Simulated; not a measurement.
# Ag2Cd4Au2, r2SCAN: a self-consistent calculation at fixed positions

Program: an electronic-structure code (development build), plane waves with its own PAW datasets. The cell is a crystal's, with a point defect. It was generated, and needn't be a real material.

## Input

Lengths are in Å, energies in eV and positions fractional. Keys for the starting density, mixing and convergence are left out.

```yaml
crystal:
  lattice:
    - [-3.267347, -0.025927, 3.244896]
    - [3.216869, -0.001427, 3.194417]
    - [0.0245, 6.440246, -0.027354]
  atoms:
    - { symbol: Ag, position: [0.98397, 0.003117, 0.032489] }
    - { symbol: Ag, position: [0.469349, 0.504903, 0.509826] }
    - { symbol: Cd, position: [0.960569, 0.448519, 0.27926] }
    - { symbol: Cd, position: [0.508961, 0.050388, 0.754348] }
    - { symbol: Au, position: [0.01269, 0.440516, 0.786065] }
    - { symbol: Cd, position: [0.487017, 0.977575, 0.239162] }
    - { symbol: Cd, position: [0.067419, 0.012748, 0.476617] }
    - { symbol: Au, position: [0.460047, 0.45866, 0.017038] }
kpoints:
  mp_grid: { grid: [4, 4, 3], shift: [0.5, 0.0, 0.0] }
magnetization:
  spin_polarized: false
scf:
  occupations: { method: fermi_dirac, width: 0.0413 }
  lower_state_search: "off"
hamiltonian:
  pseudopotentials: { kind: paw }
  xc: r2scan
basis:
  ecutwfc: 500
```

## Result

- Free energy: -74605.2498 eV per cell, -9325.6562 eV per atom (its zero depends on the PAW datasets)
- Energy extrapolated to zero smearing: -74605.2427 eV per cell
- Valence electrons: 156
- k-points at the start of the run: 24
- Spin: not polarised

Electrons near each atom are the smooth valence density's integral over a sphere (radii in Å: Ag 1.40, Cd 1.40, Au 1.40). The spheres may overlap, only waves up to 11 Å⁻¹ are summed, and the values aren't ionic charges.

| Atom | Electrons |
|---|---|
| Ag 1 | 18.37 |
| Ag 2 | 18.27 |
| Cd 3 | 19.09 |
| Cd 4 | 18.99 |
| Au 5 | 18.06 |
| Cd 6 | 19.12 |
| Cd 7 | 19.13 |
| Au 8 | 18.14 |

Long-wave Fourier components of the smooth valence density, as the integral over the cell of the density times exp(-iG·r), in electrons:

| h k l | d, Å | Re | Im |
|---|---|---|---|
| 0 0 1 | 6.440 | 0.88 | -8.11 |
| 1 0 0 | 4.604 | -1.26 | -9.63 |
| 0 1 0 | 4.533 | 3.95 | -18.7 |
| 1 0 -1 | 3.766 | -1.72 | 11.6 |
| 1 0 1 | 3.726 | 1.95 | 0.41 |
| 0 1 -1 | 3.708 | -4.89 | 0.25 |
| 0 1 1 | 3.706 | 7.80 | -6.75 |
| 1 -1 0 | 3.242 | -1.07 | 3.46 |
| 0 0 2 | 3.220 | -1.37 | 3.89 |
| 1 1 0 | 3.219 | -1.09 | -6.73 |
| 1 -1 -1 | 2.904 | -1.78 | 5.41 |
| 1 1 -1 | 2.889 | 8.46 | 15.0 |
| 1 -1 1 | 2.887 | -2.29 | 2.40 |
| 1 1 1 | 2.870 | -14.9 | 7.57 |

This state isn't known to be the ground state.
